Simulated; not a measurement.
# BrAl, r2SCAN: a self-consistent calculation at fixed positions

Program: an electronic-structure code (development build), plane waves with its own PAW datasets. The system is an isolated atom, molecule or cluster in a periodic box.

## Input

Lengths are in Å, energies in eV and positions fractional. Keys for the starting density, mixing and convergence are left out.

```yaml
crystal:
  lattice:
    - [10.568476, 0.0, 0.0]
    - [0.0, 11.447036, 0.0]
    - [0.0, 0.0, 11.618722]
  atoms:
    - { symbol: Br, position: [0.035457, 0.901988, 0.823949] }
    - { symbol: Al, position: [0.22187, 0.900712, 0.926684] }
kpoints:
  mp_grid: { grid: [1, 1, 1], shift: [0.0, 0.0, 0.0] }
magnetization:
  spin_polarized: false
scf:
  occupations: { method: gaussian, width: 0.0126 }
  lower_state_search: "off"
hamiltonian:
  pseudopotentials: { kind: paw }
  xc: r2scan
basis:
  ecutwfc: 500
```

## Result

- Free energy: -3333.0043 eV per cell, -1666.5022 eV per atom (its zero depends on the PAW datasets)
- Energy extrapolated to zero smearing: -3333.0043 eV per cell
- Valence electrons: 10
- k-points at the start of the run: 1
- Spin: not polarised

Electrons near each atom are the smooth valence density's integral over a sphere (radii in Å: Br 1.40, Al 1.40). The spheres may overlap, only waves up to 11 Å⁻¹ are summed, and the values aren't ionic charges.

| Atom | Electrons |
|---|---|
| Br 1 | 6.12 |
| Al 2 | 1.76 |

Long-wave Fourier components of the smooth valence density, as its integral over the cell times exp(-iG·r), in electrons:

| h k l | d, Å | Re | Im |
|---|---|---|---|
| 0 0 1 | 11.619 | 5.29 | 7.12 |
| 0 1 0 | 11.447 | 7.54 | 5.36 |
| 1 0 0 | 10.569 | 6.88 | -3.86 |
| 0 1 1 | 8.154 | 0.12 | 8.23 |
| 0 1 -1 | 8.154 | 7.80 | -2.58 |
| 1 0 1 | 7.818 | 5.17 | 3.13 |
| 1 0 -1 | 7.818 | 0.86 | -8.19 |
| 1 1 0 | 7.765 | 7.30 | 0.85 |
| 1 -1 0 | 7.765 | 3.20 | -6.59 |
| 1 1 1 | 6.456 | 2.20 | 5.24 |
| 1 1 -1 | 6.456 | 5.08 | -5.72 |
| 1 -1 1 | 6.456 | 5.65 | -0.33 |
| 1 -1 -1 | 6.456 | -3.72 | -6.66 |
| 0 0 2 | 5.809 | -2.23 | 5.89 |

This state isn't known to be the ground state.
